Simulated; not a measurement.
# Br2Gd2, a composed functional: a self-consistent calculation at fixed positions

Program: an electronic-structure code (development build), plane waves with its own PAW datasets. The cell is a known structure type with other elements put in, at an estimated volume. It was generated, and needn't be a real material.

## Input

Lengths are in Å, energies in eV and positions fractional. Keys for the starting density, mixing and convergence are left out.

```yaml
crystal:
  lattice:
    - [3.85845728, 0.0, 0.0]
    - [-1.92922914, 3.3415262, 0.0]
    - [-1.92922914, 1.11384173, 9.89148312]
  atoms:
    - { symbol: Br, position: [0.3914, 0.6086, 0.1742] }
    - { symbol: Br, position: [0.6086, 0.3914, 0.8258] }
    - { symbol: Gd, position: [0.2137, 0.7863, 0.6411], spin: 7.0 }
    - { symbol: Gd, position: [0.7863, 0.2137, 0.3589], spin: 7.0 }
kpoints:
  mp_grid: { grid: [5, 5, 2], shift: [0, 0, 0] }
magnetization:
  spin_polarized: true
scf:
  occupations: { method: cold, width: 0.0354 }
hamiltonian:
  pseudopotentials: { kind: paw }
  xc:
    exchange: pbe
    correlation: pbe
    exx: { coeff: 0.122, omega: 0.222 }
basis:
  ecutwfc: 420
```

## Result

- Free energy: -24240.4337 eV per cell, -6060.1084 eV per atom (its zero depends on the PAW datasets)
- Energy extrapolated to zero smearing: -24240.4335 eV per cell
- Valence electrons: 50
- k-points at the start of the run: 18
- Spin: collinear
- Total spin moment of the cell: about 15.9 μB

Electrons near each atom are the smooth valence density's integral over a sphere (radii in Å: Br 1.40, Gd 1.40). The spheres may overlap, only waves up to 11 Å⁻¹ are summed, and the values aren't ionic charges. The spin moments are the program's own, from other spheres that don't overlap.

| Atom | Electrons | Spin moment, μB |
|---|---|---|
| Br 1 | 6.16 | 0.00 |
| Br 2 | 6.16 | 0.00 |
| Gd 3 | 15.65 | 7.29 |
| Gd 4 | 15.65 | 7.29 |

Long-wave Fourier components of the smooth valence density, as its integral over the cell times exp(-iG·r), in electrons:

| h k l | d, Å | Re | Im |
|---|---|---|---|
| 0 0 1 | 9.892 | -15.4 | 0.00 |
| 0 0 2 | 4.946 | -11.3 | 0.00 |
| 0 1 0 | 3.321 | -0.28 | 0.00 |
| 1 0 0 | 3.321 | -0.28 | 0.00 |
| 1 -1 -1 | 3.321 | -0.28 | 0.00 |
| 0 0 3 | 3.297 | 13.1 | 0.00 |
| 0 1 1 | 3.260 | -18.4 | 0.00 |
| 1 0 -1 | 3.260 | -18.4 | 0.00 |
| 1 -1 0 | 3.260 | -18.4 | 0.00 |
| 0 1 -1 | 3.047 | 7.53 | 0.00 |
| 1 0 1 | 3.047 | 7.53 | 0.00 |
| 1 -1 -2 | 3.047 | 7.53 | 0.00 |
| 0 1 2 | 2.912 | 23.5 | 0.00 |
| 1 0 -2 | 2.912 | 23.5 | 0.00 |

This state isn't known to be the ground state.
